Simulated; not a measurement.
# Br6Cs2Ni2, PBE: a self-consistent calculation at fixed positions

Program: an electronic-structure code (development build), plane waves with its own PAW datasets. The cell is a known structure type with other elements put in, at an estimated volume. It was generated, and needn't be a real material.

## Input

Lengths are in Å, energies in eV and positions fractional. Keys for the starting density, mixing and convergence are left out.

```yaml
crystal:
  lattice:
    - [3.748669, 6.492883, 0.0]
    - [-3.748669, 6.492883, 0.0]
    - [0.0, 0.0, 6.254696]
  atoms:
    - { symbol: Br, position: [0.1571, 0.1571, 0.25] }
    - { symbol: Br, position: [0.8429, 0.3142, 0.75] }
    - { symbol: Br, position: [0.6858, 0.1571, 0.25] }
    - { symbol: Br, position: [0.8429, 0.8429, 0.75] }
    - { symbol: Br, position: [0.1571, 0.6858, 0.25] }
    - { symbol: Br, position: [0.3142, 0.8429, 0.75] }
    - { symbol: Cs, position: [0.6667, 0.6666, 0.25] }
    - { symbol: Cs, position: [0.3334, 0.3333, 0.75] }
    - { symbol: Ni, position: [0.0, 0.0, 0.0] }
    - { symbol: Ni, position: [0.0, 0.0, 0.5] }
kpoints:
  mp_grid: { grid: [3, 3, 3], shift: [0.0, 0.0, 0.5] }
magnetization:
  spin_polarized: false
scf:
  occupations: { method: fermi_dirac }
  lower_state_search: "off"
hamiltonian:
  pseudopotentials: { kind: paw }
  xc: pbe
basis:
  ecutwfc: 420
```

## Result

- Free energy: -39728.8678 eV per cell, -3972.8868 eV per atom (its zero depends on the PAW datasets)
- Energy extrapolated to zero smearing: -39728.6600 eV per cell
- Valence electrons: 96
- k-points at the start of the run: 8
- Spin: not polarised

Electrons near each atom are the smooth valence density's integral over a sphere (radii in Å: Br 1.40, Cs 1.40, Ni 1.38). The spheres may overlap, only waves up to 11 Å⁻¹ are summed, and the values aren't ionic charges.

| Atom | Electrons |
|---|---|
| Br 1 | 6.09 |
| Br 2 | 6.09 |
| Br 3 | 6.09 |
| Br 4 | 6.09 |
| Br 5 | 6.09 |
| Br 6 | 6.09 |
| Cs 7 | 6.68 |
| Cs 8 | 6.68 |
| Ni 9 | 17.28 |
| Ni 10 | 17.28 |

Long-wave Fourier components of the smooth valence density, as its integral over the cell times exp(-iG·r), in electrons:

| h k l | d, Å | Re | Im |
|---|---|---|---|
| 0 1 0 | 6.493 | 34.9 | 0.00 |
| 1 0 0 | 6.493 | 34.9 | 0.00 |
| 1 1 0 | 6.493 | 34.9 | 0.00 |
| 0 1 1 | 4.505 | 2.04 | 0.00 |
| 0 1 -1 | 4.505 | -2.04 | 0.00 |
| 1 0 1 | 4.505 | 2.04 | 0.00 |
| 1 0 -1 | 4.505 | -2.04 | 0.00 |
| 1 1 1 | 4.505 | -2.04 | 0.00 |
| 1 1 -1 | 4.505 | 2.04 | 0.00 |
| 1 -1 0 | 3.749 | 30.3 | -0.01 |
| 1 2 0 | 3.749 | 30.3 | 0.00 |
| 2 1 0 | 3.749 | 30.3 | 0.00 |
| 0 2 0 | 3.246 | 14.9 | 0.00 |
| 2 0 0 | 3.246 | 14.9 | 0.00 |

This state isn't known to be the ground state.
